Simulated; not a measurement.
# Na16Br15Sn, a composed functional: a self-consistent calculation at fixed positions

Program: an electronic-structure code (development build), plane waves with its own PAW datasets. The cell is a crystal's, with a point defect. It was generated, and needn't be a real material.

## Input

Lengths are in Å, energies in eV and positions fractional. Keys for the starting density, mixing and convergence are left out.

```yaml
crystal:
  lattice:
    - [-6.475883, 12.113031, 5.690119]
    - [6.087125, -0.16567, 5.632702]
    - [0.128227, 6.238868, -5.926598]
  atoms:
    - { symbol: Na, position: [0.007277, 0.009745, 0.997056] }
    - { symbol: Na, position: [0.012631, 0.526472, 0.018287] }
    - { symbol: Na, position: [0.236956, 0.255603, 0.008249] }
    - { symbol: Na, position: [0.244944, 0.774914, 0.027976] }
    - { symbol: Na, position: [0.494416, 0.504405, 0.018631] }
    - { symbol: Na, position: [0.490303, 0.010022, 0.509644] }
    - { symbol: Na, position: [0.500701, 0.991503, 0.018797] }
    - { symbol: Na, position: [0.500576, 0.529907, 0.512539] }
    - { symbol: Na, position: [0.741609, 0.758353, 0.028096] }
    - { symbol: Na, position: [0.728774, 0.253246, 0.521868] }
    - { symbol: Na, position: [0.760841, 0.251197, 0.004683] }
    - { symbol: Na, position: [0.755268, 0.762471, 0.483679] }
    - { symbol: Na, position: [0.006038, 0.495959, 0.490191] }
    - { symbol: Na, position: [0.991722, 0.989697, 0.5096] }
    - { symbol: Na, position: [0.262862, 0.748351, 0.480321] }
    - { symbol: Na, position: [0.248929, 0.220946, 0.489498] }
    - { symbol: Br, position: [0.370808, 0.903953, 0.300968] }
    - { symbol: Br, position: [0.377494, 0.378841, 0.259965] }
    - { symbol: Br, position: [0.622713, 0.113225, 0.238979] }
    - { symbol: Br, position: [0.620563, 0.629774, 0.255382] }
    - { symbol: Br, position: [0.873477, 0.367475, 0.233714] }
    - { symbol: Br, position: [0.860641, 0.881542, 0.769803] }
    - { symbol: Br, position: [0.873286, 0.828214, 0.225209] }
    - { symbol: Sn, position: [0.876848, 0.364676, 0.720545] }
    - { symbol: Br, position: [0.128454, 0.62814, 0.237975] }
    - { symbol: Br, position: [0.121186, 0.13412, 0.738972] }
    - { symbol: Br, position: [0.110869, 0.123278, 0.259349] }
    - { symbol: Br, position: [0.135997, 0.618148, 0.772531] }
    - { symbol: Br, position: [0.36624, 0.37349, 0.758932] }
    - { symbol: Br, position: [0.380311, 0.857349, 0.738242] }
    - { symbol: Br, position: [0.622639, 0.644435, 0.76725] }
    - { symbol: Br, position: [0.623595, 0.114579, 0.739058] }
kpoints:
  mp_grid: { grid: [2, 3, 3], shift: [0.5, 0.5, 0.5] }
magnetization:
  spin_polarized: false
scf:
  occupations: { method: methfessel_paxton, width: 0.0431 }
  lower_state_search: "off"
hamiltonian:
  pseudopotentials: { kind: paw }
  xc: { exchange: { slater: 0.87, rpw86: 0.13 }, correlation: lyp }
total_charge: 1
basis:
  ecutwfc: 420
```

## Result

- Free energy: -69406.5391 eV per cell, -2168.9543 eV per atom (its zero depends on the PAW datasets)
- Energy extrapolated to zero smearing: -69406.5380 eV per cell
- Valence electrons: 262
- k-points at the start of the run: 9
- Spin: not polarised

Electrons near each atom are the smooth valence density's integral over a sphere (radii in Å: Na 1.40, Br 1.40, Sn 1.40). The spheres may overlap, only waves up to 11 Å⁻¹ are summed, and the values aren't ionic charges.

| Atom | Electrons |
|---|---|
| Na 1 | 8.21 |
| Na 2 | 8.33 |
| Na 3 | 8.21 |
| Na 4 | 8.25 |
| Na 5 | 8.22 |
| Na 6 | 8.28 |
| Na 7 | 8.23 |
| Na 8 | 8.25 |
| Na 9 | 8.30 |
| Na 10 | 8.27 |
| Na 11 | 8.28 |
| Na 12 | 8.28 |
| Na 13 | 8.25 |
| Na 14 | 8.25 |
| Na 15 | 8.28 |
| Na 16 | 8.29 |
| Br 17 | 6.09 |
| Br 18 | 6.03 |
| Br 19 | 6.04 |
| Br 20 | 6.05 |
| Br 21 | 6.01 |
| Br 22 | 6.00 |
| Br 23 | 6.05 |
| Sn 24 | 12.06 |
| Br 25 | 6.06 |
| Br 26 | 6.04 |
| Br 27 | 6.03 |
| Br 28 | 6.02 |
| Br 29 | 6.02 |
| Br 30 | 6.04 |
| Br 31 | 6.02 |
| Br 32 | 6.02 |

Long-wave Fourier components of the smooth valence density, as its integral over the cell times exp(-iG·r), in electrons:

| h k l | d, Å | Re | Im |
|---|---|---|---|
| 1 0 0 | 14.026 | 3.70 | 3.00 |
| 1 0 1 | 7.445 | -1.68 | 4.34 |
| 0 1 0 | 7.287 | -0.39 | -0.82 |
| 0 0 1 | 7.182 | -1.52 | -0.10 |
| 0 1 -1 | 7.046 | -11.6 | 4.53 |
| 2 0 0 | 7.013 | 0.00 | 3.88 |
| 1 -1 1 | 6.975 | -2.40 | -3.59 |
| 1 1 0 | 6.718 | -2.51 | -8.27 |
| 1 -1 0 | 6.241 | -6.18 | 4.17 |
| 2 0 1 | 6.101 | -6.75 | -6.05 |
| 1 1 -1 | 5.784 | -5.62 | 1.56 |
| 1 0 -1 | 5.689 | 9.57 | -2.53 |
| 2 -1 1 | 5.668 | 2.60 | -2.89 |
| 2 1 0 | 5.296 | 0.64 | -2.48 |

This state isn't known to be the ground state.
